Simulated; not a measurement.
# DyCl6BaCs2, PBE: a self-consistent calculation at fixed positions

Program: an electronic-structure code (development build), plane waves with its own PAW datasets. The cell is a known structure type with other elements put in, at an estimated volume. It was generated, and needn't be a real material.

## Input

Lengths are in Å, energies in eV and positions fractional. Keys for the starting density, mixing and convergence are left out.

```yaml
crystal:
  lattice:
    - [0.0, 5.40963525, 5.40963525]
    - [5.40963525, 0.0, 5.40963525]
    - [5.40963525, 5.40963525, 0.0]
  atoms:
    - { symbol: Dy, position: [0.0, 0.0, 0.0], spin: 5.0 }
    - { symbol: Cl, position: [0.74954, 0.25046, 0.25046] }
    - { symbol: Cl, position: [0.25046, 0.74954, 0.25046] }
    - { symbol: Cl, position: [0.25046, 0.74954, 0.74954] }
    - { symbol: Cl, position: [0.74954, 0.25046, 0.74954] }
    - { symbol: Cl, position: [0.25046, 0.25046, 0.74954] }
    - { symbol: Cl, position: [0.74954, 0.74954, 0.25046] }
    - { symbol: Ba, position: [0.5, 0.5, 0.5] }
    - { symbol: Cs, position: [0.25, 0.25, 0.25] }
    - { symbol: Cs, position: [0.75, 0.75, 0.75] }
kpoints:
  mp_grid: { grid: [3, 3, 3], shift: [0.0, 0.0, 0.0] }
magnetization:
  spin_polarized: true
scf:
  occupations: { method: cold, width: 0.0604 }
hamiltonian:
  pseudopotentials: { kind: paw }
  xc: pbe
basis:
  ecutwfc: 420
```

## Result

- Free energy: -34393.8882 eV per cell, -3439.3888 eV per atom (its zero depends on the PAW datasets)
- Energy extrapolated to zero smearing: -34393.8908 eV per cell
- Valence electrons: 90
- k-points at the start of the run: 14 (the crystal's symmetry wasn't imposed)
- Spin: collinear
- Total spin moment of the cell: about 4.2 μB

Electrons near each atom are the smooth valence density's integral over a sphere (radii in Å: Dy 1.40, Cl 1.28, Ba 1.40, Cs 1.40). The spheres may overlap, only waves up to 11 Å⁻¹ are summed, and the values aren't ionic charges. The spin moments are the program's own, from other spheres that don't overlap.

| Atom | Electrons | Spin moment, μB |
|---|---|---|
| Dy 1 | 17.95 | 4.16 |
| Cl 2 | 6.30 | 0.00 |
| Cl 3 | 6.30 | 0.00 |
| Cl 4 | 6.30 | 0.00 |
| Cl 5 | 6.30 | 0.00 |
| Cl 6 | 6.30 | 0.00 |
| Cl 7 | 6.30 | 0.00 |
| Ba 8 | 7.63 | 0.00 |
| Cs 9 | 6.67 | 0.00 |
| Cs 10 | 6.67 | 0.00 |

Long-wave Fourier components of the smooth valence density, as its integral over the cell times exp(-iG·r), in electrons:

| h k l | d, Å | Re | Im |
|---|---|---|---|
| 0 0 1 | 6.247 | 9.86 | 0.00 |
| 0 1 0 | 6.247 | 9.86 | 0.00 |
| 1 0 0 | 6.247 | 9.86 | 0.00 |
| 1 1 1 | 6.247 | 9.86 | 0.00 |
| 0 1 1 | 5.410 | 23.0 | 0.00 |
| 1 0 1 | 5.410 | 23.0 | 0.00 |
| 1 1 0 | 5.410 | 23.0 | 0.00 |
| 0 1 -1 | 3.825 | 19.2 | 0.00 |
| 1 0 -1 | 3.825 | 19.2 | 0.00 |
| 1 1 2 | 3.825 | 19.2 | 0.00 |
| 1 2 1 | 3.825 | 19.2 | 0.00 |
| 1 -1 0 | 3.825 | 19.2 | 0.00 |
| 2 1 1 | 3.825 | 19.2 | 0.00 |
| 0 1 2 | 3.262 | 9.47 | 0.00 |

This state isn't known to be the ground state. An open f shell has many self-consistent states, and a run often ends in a higher one.
